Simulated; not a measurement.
# Al2N2LuFe2O4, r2SCAN: a self-consistent calculation at fixed positions

Program: an electronic-structure code (development build), plane waves with its own PAW datasets. The cell is a stack of two films. It was generated, and needn't be a real material.

## Input

Lengths are in Å, energies in eV and positions fractional. Keys for the starting density, mixing and convergence are left out.

```yaml
crystal:
  lattice:
    - [3.240844, -0.114947, -0.06428]
    - [-1.719969, 2.828528, 0.021046]
    - [-0.284133, -0.056627, 14.67259]
  atoms:
    - { symbol: Al, position: [0.942773, 0.727578, 0.096933], spin: 0.0 }
    - { symbol: Al, position: [0.267753, 0.394995, 0.250281], spin: 0.0 }
    - { symbol: "N", position: [0.947776, 0.746455, 0.215697], spin: 0.0 }
    - { symbol: "N", position: [0.268208, 0.383692, 0.058303], spin: 0.0 }
    - { symbol: Lu, position: [0.737275, 0.296382, 0.954734], spin: 0.0 }
    - { symbol: Fe, position: [0.057474, 0.959083, 0.724762], spin: 4.0 }
    - { symbol: Fe, position: [0.730591, 0.295001, 0.538002], spin: 4.0 }
    - { symbol: O, position: [0.04653, 0.946109, 0.557802], spin: 0.0 }
    - { symbol: O, position: [0.727495, 0.282337, 0.706671], spin: 0.0 }
    - { symbol: O, position: [0.058239, 0.959164, 0.877945], spin: 0.0 }
    - { symbol: O, position: [0.72153, 0.295653, 0.391831], spin: 0.0 }
kpoints:
  mp_grid: { grid: [7, 6, 2], shift: [0.5, 0.0, 0.5] }
magnetization:
  spin_polarized: true
scf:
  occupations: { method: fermi_dirac }
hamiltonian:
  pseudopotentials: { kind: paw }
  xc: r2scan
basis:
  ecutwfc: 500
```

## Result

- Free energy: -27843.9075 eV per cell, -2531.2643 eV per atom (its zero depends on the PAW datasets)
- Energy extrapolated to zero smearing: -27843.8409 eV per cell
- Valence electrons: 97
- k-points at the start of the run: 42
- Spin: collinear
- Total spin moment of the cell: about 9.2 μB

Electrons near each atom are the smooth valence density's integral over a sphere (radii in Å: Al 1.40, N 1.02, Lu 1.40, Fe 1.40, O 0.95). The spheres may overlap, only waves up to 11 Å⁻¹ are summed, and the values aren't ionic charges. The spin moments are the program's own, from other spheres that don't overlap.

| Atom | Electrons | Spin moment, μB |
|---|---|---|
| Al 1 | 3.85 | -0.01 |
| Al 2 | 2.62 | 0.00 |
| N 3 | 5.23 | 0.00 |
| N 4 | 5.17 | -0.02 |
| Lu 5 | 23.54 | -0.05 |
| Fe 6 | 15.95 | 3.45 |
| Fe 7 | 15.91 | 3.57 |
| O 8 | 5.83 | 0.36 |
| O 9 | 5.83 | 0.34 |
| O 10 | 5.76 | 0.03 |
| O 11 | 5.39 | 0.69 |

Long-wave Fourier components of the smooth valence density, as its integral over the cell times exp(-iG·r), in electrons:

| h k l | d, Å | Re | Im |
|---|---|---|---|
| 0 0 1 | 14.664 | 6.16 | 23.3 |
| 0 0 2 | 7.332 | 17.1 | -1.52 |
| 0 0 3 | 4.888 | 9.15 | 12.5 |
| 0 0 4 | 3.666 | 21.6 | 15.1 |
| 0 0 5 | 2.933 | -9.84 | 33.0 |
| 1 -1 0 | 2.882 | -13.7 | -26.8 |
| 1 -1 -1 | 2.845 | -10.0 | 0.89 |
| 1 -1 1 | 2.812 | 8.75 | 4.83 |
| 0 1 0 | 2.766 | 6.06 | -27.7 |
| 0 1 -1 | 2.723 | -12.1 | -16.4 |
| 0 1 1 | 2.713 | 1.60 | 10.6 |
| 1 -1 -2 | 2.710 | -24.5 | 9.07 |
| 1 0 0 | 2.708 | 17.1 | 26.1 |
| 1 0 -1 | 2.681 | 2.35 | -11.1 |

This state isn't known to be the ground state.
